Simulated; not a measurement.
# Ba3Bi3Na3, PBE: a self-consistent calculation at fixed positions

Program: an electronic-structure code (development build), plane waves with its own PAW datasets. The cell is strained, with displaced atoms. It was generated, and needn't be a real material.

## Input

Lengths are in Å, energies in eV and positions fractional. Keys for the starting density, mixing and convergence are left out.

```yaml
crystal:
  lattice:
    - [4.305982, 7.52097, 0.058119]
    - [-4.400981, 7.575818, 0.082217]
    - [-0.01428, 0.048014, 5.172593]
  atoms:
    - { symbol: Ba, position: [0.408787, 0.603148, 0.947705] }
    - { symbol: Ba, position: [0.558815, 0.008392, 0.963389] }
    - { symbol: Ba, position: [0.04046, 0.38522, 0.044051] }
    - { symbol: Bi, position: [0.999244, 0.954413, 0.973509] }
    - { symbol: Na, position: [0.228632, 0.977583, 0.523343] }
    - { symbol: Na, position: [0.9839, 0.783512, 0.408254] }
    - { symbol: Na, position: [0.737602, 0.282516, 0.502345] }
    - { symbol: Bi, position: [0.685074, 0.670495, 0.528391] }
    - { symbol: Bi, position: [0.30971, 0.381975, 0.523009] }
kpoints:
  mp_grid: { grid: [3, 3, 4], shift: [0.0, 0.5, 0.5] }
magnetization:
  spin_polarized: false
scf:
  occupations: { method: fermi_dirac }
  lower_state_search: "off"
hamiltonian:
  pseudopotentials: { kind: paw }
  xc: pbe
basis:
  ecutwfc: 420
```

## Result

- Free energy: -59503.4409 eV per cell, -6611.4934 eV per atom (its zero depends on the PAW datasets)
- Energy extrapolated to zero smearing: -59503.4389 eV per cell
- Valence electrons: 102
- k-points at the start of the run: 18
- Spin: not polarised

Electrons near each atom are the smooth valence density's integral over a sphere (radii in Å: Ba 1.40, Bi 1.40, Na 1.40). The spheres may overlap, only waves up to 11 Å⁻¹ are summed, and the values aren't ionic charges.

| Atom | Electrons |
|---|---|
| Ba 1 | 7.39 |
| Ba 2 | 7.34 |
| Ba 3 | 7.35 |
| Bi 4 | 12.96 |
| Na 5 | 8.27 |
| Na 6 | 8.37 |
| Na 7 | 8.24 |
| Bi 8 | 12.94 |
| Bi 9 | 12.97 |

Long-wave Fourier components of the smooth valence density, as the integral over the cell of the density times exp(-iG·r), in electrons:

| h k l | d, Å | Re | Im |
|---|---|---|---|
| 0 1 0 | 7.583 | 0.35 | 6.91 |
| 1 1 0 | 7.547 | 4.75 | 4.16 |
| 1 0 0 | 7.501 | 5.46 | -2.70 |
| 0 0 1 | 5.172 | -15.2 | 4.69 |
| 1 2 0 | 4.380 | 16.3 | -0.69 |
| 1 -1 0 | 4.353 | 19.8 | -4.25 |
| 2 1 0 | 4.333 | 19.0 | 4.46 |
| 1 1 1 | 4.304 | 9.74 | 4.64 |
| 0 1 1 | 4.301 | 14.1 | 1.26 |
| 1 0 1 | 4.267 | 9.08 | -10.4 |
| 1 0 -1 | 4.249 | 6.65 | 4.85 |
| 0 1 -1 | 4.245 | 12.4 | -0.37 |
| 1 1 -1 | 4.230 | 2.40 | 0.79 |
| 0 2 0 | 3.791 | 4.25 | 14.4 |

This state isn't known to be the ground state.
